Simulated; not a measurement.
# Be2Se2, a composed functional: a self-consistent calculation at fixed positions

Program: an electronic-structure code (development build), plane waves with its own PAW datasets. The cell is strained, with displaced atoms. It was generated, and needn't be a real material.

## Input

Lengths are in Å, energies in eV and positions fractional. Keys for the starting density, mixing and convergence are left out.

```yaml
crystal:
  lattice:
    - [-2.60243, 4.788078, 2.579169]
    - [2.479566, -0.086248, 2.628801]
    - [2.406773, 2.302938, -0.013455]
  atoms:
    - { symbol: Be, position: [0.995964, 0.994046, 0.007757] }
    - { symbol: Be, position: [0.477451, 0.442821, 0.087524] }
    - { symbol: Se, position: [0.170738, 0.314966, 0.201057] }
    - { symbol: Se, position: [0.631738, 0.862707, 0.271077] }
kpoints:
  mp_grid: { grid: [3, 6, 6], shift: [0.5, 0.0, 0.0] }
magnetization:
  spin_polarized: false
scf:
  occupations: { method: gaussian, width: 0.2784 }
  lower_state_search: "off"
hamiltonian:
  pseudopotentials: { kind: paw }
  xc: { exchange: { b88: 0.16, rpbe: 0.84 }, correlation: pbe }
basis:
  ecutwfc: 420
```

## Result

- Free energy: -11140.2640 eV per cell, -2785.0660 eV per atom (its zero depends on the PAW datasets)
- Energy extrapolated to zero smearing: -11140.2640 eV per cell
- Valence electrons: 36
- k-points at the start of the run: 56
- Spin: not polarised

Electrons near each atom are the smooth valence density's integral over a sphere (radii in Å: Be 1.31, Se 1.40). The spheres may overlap, only waves up to 11 Å⁻¹ are summed, and the values aren't ionic charges.

| Atom | Electrons |
|---|---|
| Be 1 | 2.35 |
| Be 2 | 2.94 |
| Se 3 | 15.55 |
| Se 4 | 15.36 |

Long-wave Fourier components of the smooth valence density, as its integral over the cell times exp(-iG·r), in electrons:

| h k l | d, Å | Re | Im |
|---|---|---|---|
| 1 0 0 | 5.805 | -2.85 | -2.19 |
| 0 1 0 | 3.149 | 2.87 | -2.01 |
| 1 -1 0 | 2.941 | 9.06 | 19.1 |
| 0 1 1 | 2.936 | -3.60 | -6.87 |
| 2 0 0 | 2.903 | -5.72 | -19.5 |
| 1 0 1 | 2.858 | 1.30 | -1.41 |
| 0 0 1 | 2.821 | 2.72 | -20.7 |
| 1 1 1 | 2.800 | -2.07 | 20.0 |
| 1 1 0 | 2.623 | -19.2 | -1.05 |
| 1 -1 -1 | 2.471 | -14.2 | 7.89 |
| 2 0 1 | 2.367 | -17.2 | 4.33 |
| 1 0 -1 | 2.304 | 3.06 | -5.33 |
| 2 -1 0 | 2.295 | 1.54 | -6.67 |
| 2 1 1 | 2.245 | -1.56 | 1.49 |

This state isn't known to be the ground state.
